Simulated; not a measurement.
# N2Cd2S8Li4, r2SCAN: a self-consistent calculation at fixed positions

Program: an electronic-structure code (development build), plane waves with its own PAW datasets. The cell is a known structure type with other elements put in, then strained and with its atoms displaced. It was generated, and needn't be a real material.

## Input

Lengths are in Å, energies in eV and positions fractional. Keys for the starting density, mixing and convergence are left out.

```yaml
crystal:
  lattice:
    - [7.741944, -0.01295, 0.083877]
    - [-0.011344, 6.727252, -0.03087]
    - [0.068411, -0.028744, 6.254002]
  atoms:
    - { symbol: "N", position: [0.505363, 0.164013, 0.79414] }
    - { symbol: "N", position: [0.007346, 0.836777, 0.314998] }
    - { symbol: Cd, position: [0.488873, 0.842151, 0.299844] }
    - { symbol: Cd, position: [0.01108, 0.189324, 0.804235] }
    - { symbol: S, position: [0.49327, 0.185002, 0.154831] }
    - { symbol: S, position: [0.987103, 0.806303, 0.672508] }
    - { symbol: S, position: [0.499224, 0.84345, 0.707846] }
    - { symbol: S, position: [0.011524, 0.157732, 0.179218] }
    - { symbol: S, position: [0.267213, 0.340255, 0.683027] }
    - { symbol: S, position: [0.234594, 0.661252, 0.176779] }
    - { symbol: S, position: [0.753317, 0.349366, 0.681572] }
    - { symbol: S, position: [0.748434, 0.650471, 0.160478] }
    - { symbol: Li, position: [0.246845, 0.330329, 0.324582] }
    - { symbol: Li, position: [0.264246, 0.679969, 0.807181] }
    - { symbol: Li, position: [0.734128, 0.32891, 0.303661] }
    - { symbol: Li, position: [0.740729, 0.671414, 0.812144] }
kpoints:
  mp_grid: { grid: [3, 3, 3], shift: [0.5, 0.5, 0.5] }
magnetization:
  spin_polarized: false
scf:
  occupations: { method: methfessel_paxton, width: 0.2252 }
  lower_state_search: "off"
hamiltonian:
  pseudopotentials: { kind: paw }
  xc: r2scan
basis:
  ecutwfc: 500
```

## Result

- Free energy: -25371.6134 eV per cell, -1585.7258 eV per atom (its zero depends on the PAW datasets)
- Energy extrapolated to zero smearing: -25371.6050 eV per cell
- Valence electrons: 110
- k-points at the start of the run: 14
- Spin: not polarised

Electrons near each atom are the smooth valence density's integral over a sphere (radii in Å: N 1.02, Cd 1.40, S 1.32, Li 1.40). The spheres may overlap, only waves up to 11 Å⁻¹ are summed, and the values aren't ionic charges.

| Atom | Electrons |
|---|---|
| N 1 | 4.21 |
| N 2 | 4.18 |
| Cd 3 | 18.80 |
| Cd 4 | 18.93 |
| S 5 | 5.17 |
| S 6 | 5.09 |
| S 7 | 5.19 |
| S 8 | 5.19 |
| S 9 | 5.23 |
| S 10 | 5.17 |
| S 11 | 5.17 |
| S 12 | 5.14 |
| Li 13 | 3.11 |
| Li 14 | 3.12 |
| Li 15 | 2.99 |
| Li 16 | 3.36 |

Long-wave Fourier components of the smooth valence density, as its integral over the cell times exp(-iG·r), in electrons:

| h k l | d, Å | Re | Im |
|---|---|---|---|
| 1 0 0 | 7.740 | -0.61 | -2.75 |
| 0 1 0 | 6.727 | 14.6 | -1.45 |
| 0 0 1 | 6.253 | 1.89 | 1.05 |
| 1 -1 0 | 5.086 | -2.43 | 19.6 |
| 1 1 0 | 5.069 | -3.53 | -23.3 |
| 1 0 1 | 4.917 | 5.64 | 22.9 |
| 1 0 -1 | 4.813 | 7.85 | -22.0 |
| 0 1 -1 | 4.601 | -26.3 | -6.05 |
| 0 1 1 | 4.559 | 25.1 | -11.6 |
| 1 -1 1 | 3.987 | 1.94 | 12.1 |
| 1 1 1 | 3.952 | 3.31 | 4.62 |
| 1 1 -1 | 3.924 | 1.45 | -8.66 |
| 1 -1 -1 | 3.905 | 5.66 | -9.76 |
| 2 0 0 | 3.870 | 29.2 | -0.38 |

This state isn't known to be the ground state.
